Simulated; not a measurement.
# Te2OsSc6, PBE: a self-consistent calculation at fixed positions

Program: an electronic-structure code (development build), plane waves with its own PAW datasets. The cell is disordered. It was generated, and needn't be a real material.

## Input

Lengths are in Å, energies in eV and positions fractional. Keys for the starting density, mixing and convergence are left out.

```yaml
crystal:
  lattice:
    - [6.158814, -0.606408, -0.00299]
    - [0.325939, 5.961958, -0.135395]
    - [0.501508, -0.95892, 5.631132]
  atoms:
    - { symbol: Te, position: [0.629244, 0.311386, 0.552814] }
    - { symbol: Te, position: [0.635388, 0.996452, 0.97207] }
    - { symbol: Os, position: [0.043516, 0.994333, 0.778205] }
    - { symbol: Sc, position: [0.202513, 0.960765, 0.228688] }
    - { symbol: Sc, position: [0.423717, 0.402695, 0.171372] }
    - { symbol: Sc, position: [0.325414, 0.632472, 0.779682] }
    - { symbol: Sc, position: [0.997748, 0.566114, 0.428537] }
    - { symbol: Sc, position: [0.608125, 0.840846, 0.418845] }
    - { symbol: Sc, position: [0.871726, 0.484854, 0.932047] }
kpoints:
  mp_grid: { grid: [3, 3, 3], shift: [0.0, 0.0, 0.0] }
magnetization:
  spin_polarized: false
scf:
  occupations: { method: fermi_dirac }
  lower_state_search: "off"
hamiltonian:
  pseudopotentials: { kind: paw }
  xc: pbe
basis:
  ecutwfc: 420
```

## Result

- Free energy: -38159.2267 eV per cell, -4239.9141 eV per atom (its zero depends on the PAW datasets)
- Energy extrapolated to zero smearing: -38159.0617 eV per cell
- Valence electrons: 114
- k-points at the start of the run: 14
- Spin: not polarised

Electrons near each atom are the smooth valence density's integral over a sphere (radii in Å: Te 1.40, Os 1.40, Sc 1.40). The spheres may overlap, only waves up to 11 Å⁻¹ are summed, and the values aren't ionic charges.

| Atom | Electrons |
|---|---|
| Te 1 | 14.35 |
| Te 2 | 14.29 |
| Os 3 | 14.57 |
| Sc 4 | 9.52 |
| Sc 5 | 9.69 |
| Sc 6 | 9.69 |
| Sc 7 | 9.65 |
| Sc 8 | 9.64 |
| Sc 9 | 9.55 |

Long-wave Fourier components of the smooth valence density, as its integral over the cell times exp(-iG·r), in electrons:

| h k l | d, Å | Re | Im |
|---|---|---|---|
| 1 0 0 | 6.154 | -6.42 | 7.68 |
| 0 1 0 | 5.868 | 4.64 | 2.68 |
| 0 0 1 | 5.609 | 2.26 | 7.31 |
| 0 1 -1 | 4.480 | 10.6 | -2.65 |
| 1 0 1 | 4.361 | -3.28 | 6.39 |
| 1 -1 0 | 4.301 | -8.26 | -7.65 |
| 1 1 0 | 4.195 | 10.3 | 7.03 |
| 1 0 -1 | 3.959 | 6.19 | -12.3 |
| 1 -1 1 | 3.800 | -3.15 | 7.43 |
| 0 1 1 | 3.731 | 10.1 | 3.22 |
| 1 1 -1 | 3.467 | -3.44 | -15.9 |
| 1 1 1 | 3.261 | -3.43 | 16.0 |
| 1 -1 -1 | 3.124 | 7.13 | 9.64 |
| 2 0 0 | 3.077 | 8.30 | -16.8 |

This state isn't known to be the ground state.
